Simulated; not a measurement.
# Re8Sc4, PBE: a self-consistent calculation at fixed positions

Program: an electronic-structure code (development build), plane waves with its own PAW datasets. The cell is strained, with displaced atoms. It was generated, and needn't be a real material.

## Input

Lengths are in Å, energies in eV and positions fractional. Keys for the starting density, mixing and convergence are left out.

```yaml
crystal:
  lattice:
    - [5.258197, 0.001984, -0.020592]
    - [-2.62738, 4.574217, 0.022159]
    - [-0.033565, 0.022329, 8.607292]
  atoms:
    - { symbol: Re, position: [0.019744, 0.010432, 0.009885] }
    - { symbol: Re, position: [0.998395, 0.951009, 0.527043] }
    - { symbol: Sc, position: [0.34606, 0.66086, 0.070079] }
    - { symbol: Sc, position: [0.702588, 0.364147, 0.548462] }
    - { symbol: Sc, position: [0.316282, 0.577467, 0.42846] }
    - { symbol: Sc, position: [0.666408, 0.328266, 0.936491] }
    - { symbol: Re, position: [0.845701, 0.658282, 0.267609] }
    - { symbol: Re, position: [0.220041, 0.898365, 0.768568] }
    - { symbol: Re, position: [0.348473, 0.151712, 0.271033] }
    - { symbol: Re, position: [0.112549, 0.275408, 0.755401] }
    - { symbol: Re, position: [0.889766, 0.180836, 0.24666] }
    - { symbol: Re, position: [0.669955, 0.852973, 0.754042] }
kpoints:
  mp_grid: { grid: [4, 4, 2], shift: [0.0, 0.0, 0.5] }
magnetization:
  spin_polarized: false
scf:
  occupations: { method: fermi_dirac }
  lower_state_search: "off"
hamiltonian:
  pseudopotentials: { kind: paw }
  xc: pbe
basis:
  ecutwfc: 420
```

## Result

- Free energy: -95487.3599 eV per cell, -7957.2800 eV per atom (its zero depends on the PAW datasets)
- Energy extrapolated to zero smearing: -95487.2123 eV per cell
- Valence electrons: 164
- k-points at the start of the run: 16
- Spin: not polarised

Electrons near each atom are the smooth valence density's integral over a sphere (radii in Å: Re 1.40, Sc 1.40). The spheres may overlap, only waves up to 11 Å⁻¹ are summed, and the values aren't ionic charges.

| Atom | Electrons |
|---|---|
| Re 1 | 14.02 |
| Re 2 | 14.10 |
| Sc 3 | 9.60 |
| Sc 4 | 9.75 |
| Sc 5 | 9.77 |
| Sc 6 | 9.65 |
| Re 7 | 13.91 |
| Re 8 | 14.22 |
| Re 9 | 13.92 |
| Re 10 | 14.35 |
| Re 11 | 13.99 |
| Re 12 | 14.14 |

Long-wave Fourier components of the smooth valence density, as its integral over the cell times exp(-iG·r), in electrons:

| h k l | d, Å | Re | Im |
|---|---|---|---|
| 0 0 1 | 8.607 | -0.76 | -0.18 |
| 0 1 0 | 4.575 | 20.3 | -5.44 |
| 1 0 0 | 4.561 | 21.8 | -1.83 |
| 1 -1 0 | 4.557 | 20.4 | -2.63 |
| 0 0 2 | 4.303 | -21.2 | 4.97 |
| 0 1 1 | 4.049 | 0.34 | 10.0 |
| 1 -1 -1 | 4.043 | 4.23 | 3.96 |
| 1 0 -1 | 4.037 | -5.78 | -1.71 |
| 0 1 -1 | 4.031 | 10.9 | -12.7 |
| 1 0 1 | 4.023 | 2.09 | -3.52 |
| 1 -1 1 | 4.012 | -9.84 | 4.43 |
| 1 -1 -2 | 3.144 | -3.51 | -2.37 |
| 0 1 2 | 3.143 | -6.78 | -0.12 |
| 1 0 -2 | 3.136 | -4.25 | 5.99 |

This state isn't known to be the ground state.
